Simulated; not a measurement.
# HoF, PBE: a self-consistent calculation at fixed positions

Program: an electronic-structure code (development build), plane waves with its own PAW datasets. The cell is a known structure type with other elements put in, then strained and with its atoms displaced. It was generated, and needn't be a real material.

## Input

Lengths are in Å, energies in eV and positions fractional. Keys for the starting density, mixing and convergence are left out.

```yaml
crystal:
  lattice:
    - [-0.005484, 2.706538, 2.704686]
    - [2.702036, 0.006794, 2.692408]
    - [2.705458, 2.697683, 0.003371]
  atoms:
    - { symbol: Ho, position: [0.598387, 0.49044, 0.408504] }
    - { symbol: F, position: [0.985915, 0.969438, 0.141431] }
kpoints:
  mp_grid: { grid: [6, 6, 6], shift: [0.0, 0.5, 0.0] }
magnetization:
  spin_polarized: true
scf:
  occupations: { method: fermi_dirac, width: 0.0704 }
hamiltonian:
  pseudopotentials: { kind: paw }
  xc: pbe
basis:
  ecutwfc: 420
```

## Result

- Free energy: -12129.2097 eV per cell, -6064.6049 eV per atom (its zero depends on the PAW datasets)
- Energy extrapolated to zero smearing: -12129.1904 eV per cell
- Valence electrons: 28
- k-points at the start of the run: 108
- Spin: collinear
- Total spin moment of the cell: about 3.5 μB

Electrons near each atom are the smooth valence density's integral over a sphere (radii in Å: Ho 1.40, F 0.96). The spheres may overlap, only waves up to 11 Å⁻¹ are summed, and the values aren't ionic charges. The spin moments are the program's own, from other spheres that don't overlap.

| Atom | Electrons | Spin moment, μB |
|---|---|---|
| Ho 1 | 18.97 | 3.26 |
| F 2 | 6.72 | 0.02 |

Long-wave Fourier components of the smooth valence density, as its integral over the cell times exp(-iG·r), in electrons:

| h k l | d, Å | Re | Im |
|---|---|---|---|
| 1 0 0 | 3.129 | -5.87 | 8.61 |
| 1 1 1 | 3.120 | -9.42 | -3.42 |
| 0 0 1 | 3.115 | -8.13 | -11.9 |
| 0 1 0 | 3.110 | -8.48 | 0.22 |
| 0 1 1 | 2.707 | 14.1 | 4.17 |
| 1 0 1 | 2.699 | 16.2 | -4.25 |
| 1 1 0 | 2.697 | 15.6 | -5.23 |
| 1 0 -1 | 1.913 | 5.43 | -5.18 |
| 2 1 1 | 1.913 | 10.7 | -6.97 |
| 1 -1 0 | 1.912 | 10.8 | -6.00 |
| 1 1 2 | 1.910 | 7.70 | 1.20 |
| 1 2 1 | 1.907 | 12.4 | -0.86 |
| 0 1 -1 | 1.902 | 9.51 | -1.04 |
| 1 -1 -1 | 1.634 | -0.09 | 8.86 |

This state isn't known to be the ground state. An open f shell has many self-consistent states, and a run often ends in a higher one.
